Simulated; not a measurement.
# SLu, r2SCAN: a self-consistent calculation at fixed positions

Program: an electronic-structure code (development build), plane waves with its own PAW datasets. The cell is a known structure type with other elements put in, then strained and with its atoms displaced. It was generated, and needn't be a real material.

## Input

Lengths are in Å, energies in eV and positions fractional. Keys for the starting density, mixing and convergence are left out.

```yaml
crystal:
  lattice:
    - [0.010068, 2.681308, 2.638266]
    - [2.651103, -0.016944, 2.665279]
    - [2.621845, 2.679061, 0.012315]
  atoms:
    - { symbol: S, position: [0.441899, 0.506131, 0.490296] }
    - { symbol: Lu, position: [0.045166, 0.96321, 0.959498] }
kpoints:
  mp_grid: { grid: [6, 6, 6], shift: [0.0, 0.5, 0.5] }
magnetization:
  spin_polarized: false
scf:
  occupations: { method: fermi_dirac }
  lower_state_search: "off"
hamiltonian:
  pseudopotentials: { kind: paw }
  xc: r2scan
basis:
  ecutwfc: 500
```

## Result

- Free energy: -15653.2306 eV per cell, -7826.6153 eV per atom (its zero depends on the PAW datasets)
- Energy extrapolated to zero smearing: -15653.2133 eV per cell
- Valence electrons: 31
- k-points at the start of the run: 108
- Spin: not polarised

Electrons near each atom are the smooth valence density's integral over a sphere (radii in Å: S 1.32, Lu 1.40). The spheres may overlap, only waves up to 11 Å⁻¹ are summed, and the values aren't ionic charges.

| Atom | Electrons |
|---|---|
| S 1 | 5.71 |
| Lu 2 | 23.16 |

Long-wave Fourier components of the smooth valence density, as the integral over the cell of the density times exp(-iG·r), in electrons:

| h k l | d, Å | Re | Im |
|---|---|---|---|
| 0 1 0 | 3.094 | 14.2 | 4.15 |
| 1 1 1 | 3.068 | 14.5 | 2.42 |
| 1 0 0 | 3.052 | 14.1 | -5.92 |
| 0 0 1 | 3.048 | 14.1 | 4.23 |
| 1 0 1 | 2.689 | 18.0 | 0.41 |
| 1 1 0 | 2.645 | 17.8 | -0.17 |
| 0 1 1 | 2.631 | 16.0 | 7.43 |
| 0 1 -1 | 1.891 | 12.4 | -0.34 |
| 1 -1 0 | 1.887 | 10.8 | -5.54 |
| 2 1 1 | 1.881 | 12.1 | -0.53 |
| 1 2 1 | 1.879 | 11.2 | 5.10 |
| 1 1 2 | 1.874 | 11.0 | 5.38 |
| 1 0 -1 | 1.852 | 10.4 | -5.72 |
| 1 -1 1 | 1.623 | 9.32 | -2.53 |

This state isn't known to be the ground state.
